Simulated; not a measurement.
# Pb2Ti2O6, r2SCAN: a self-consistent calculation at fixed positions

Program: an electronic-structure code (development build), plane waves with its own PAW datasets. The cell matches entry 1011028 of the Crystallography Open Database, at 0.966 times its volume per atom.

## Input

Lengths are in Å, energies in eV and positions fractional. Keys for the starting density, mixing and convergence are left out.

```yaml
crystal:
  lattice:
    - [3.95464096, 4.16324827, 0.0]
    - [0.0, 4.16324827, 3.83105843]
    - [3.95464096, 0.0, 3.83105843]
  atoms:
    - { symbol: Pb, position: [0.0, 0.0, 0.0] }
    - { symbol: Pb, position: [0.5, 0.5, 0.5] }
    - { symbol: Ti, position: [0.25, 0.25, 0.25] }
    - { symbol: Ti, position: [0.75, 0.75, 0.75] }
    - { symbol: O, position: [0.0, 0.5, 0.5] }
    - { symbol: O, position: [0.5, 0.0, 0.0] }
    - { symbol: O, position: [0.0, 0.0, 0.5] }
    - { symbol: O, position: [0.5, 0.5, 0.0] }
    - { symbol: O, position: [0.0, 0.5, 0.0] }
    - { symbol: O, position: [0.5, 0.0, 0.5] }
kpoints:
  mp_grid: { grid: [4, 4, 4], shift: [0.0, 0.5, 0.5] }
magnetization:
  spin_polarized: true
scf:
  occupations: { method: fermi_dirac }
hamiltonian:
  pseudopotentials: { kind: paw }
  xc: r2scan
basis:
  ecutwfc: 500
```

## Result

- Free energy: -32271.2264 eV per cell, -3227.1226 eV per atom (its zero depends on the PAW datasets)
- Energy extrapolated to zero smearing: -32271.2264 eV per cell
- Valence electrons: 88
- k-points at the start of the run: 15
- Spin: collinear, with every site's spin moment under 0.01 μB

Electrons near each atom are the smooth valence density's integral over a sphere (radii in Å: Pb 1.40, Ti 1.40, O 0.95). The spheres may overlap, only waves up to 11 Å⁻¹ are summed, and the values aren't ionic charges.

| Atom | Electrons |
|---|---|
| Pb 1 | 11.75 |
| Pb 2 | 11.75 |
| Ti 3 | 11.73 |
| Ti 4 | 11.73 |
| O 5 | 5.76 |
| O 6 | 5.76 |
| O 7 | 5.67 |
| O 8 | 5.67 |
| O 9 | 5.72 |
| O 10 | 5.72 |

Long-wave Fourier components of the smooth valence density, as the integral over the cell of the density times exp(-iG·r), in electrons:

| h k l | d, Å | Re | Im |
|---|---|---|---|
| 1 1 0 | 4.163 | -8.71 | 0.00 |
| 1 0 1 | 3.955 | -8.69 | 0.00 |
| 0 1 1 | 3.831 | -8.67 | 0.00 |
| 0 1 -1 | 2.867 | 19.1 | 0.00 |
| 2 1 1 | 2.867 | 19.1 | 0.00 |
| 1 0 -1 | 2.819 | 18.8 | 0.00 |
| 1 2 1 | 2.819 | 18.8 | 0.00 |
| 1 1 2 | 2.752 | 18.3 | 0.00 |
| 1 -1 0 | 2.752 | 18.3 | 0.00 |
| 0 0 2 | 2.296 | 21.3 | 0.00 |
| 0 2 0 | 2.296 | 21.3 | 0.00 |
| 2 0 0 | 2.296 | 21.3 | 0.00 |
| 2 2 2 | 2.296 | 21.3 | 0.00 |
| 2 2 0 | 2.082 | 38.7 | 0.00 |

This state isn't known to be the ground state.
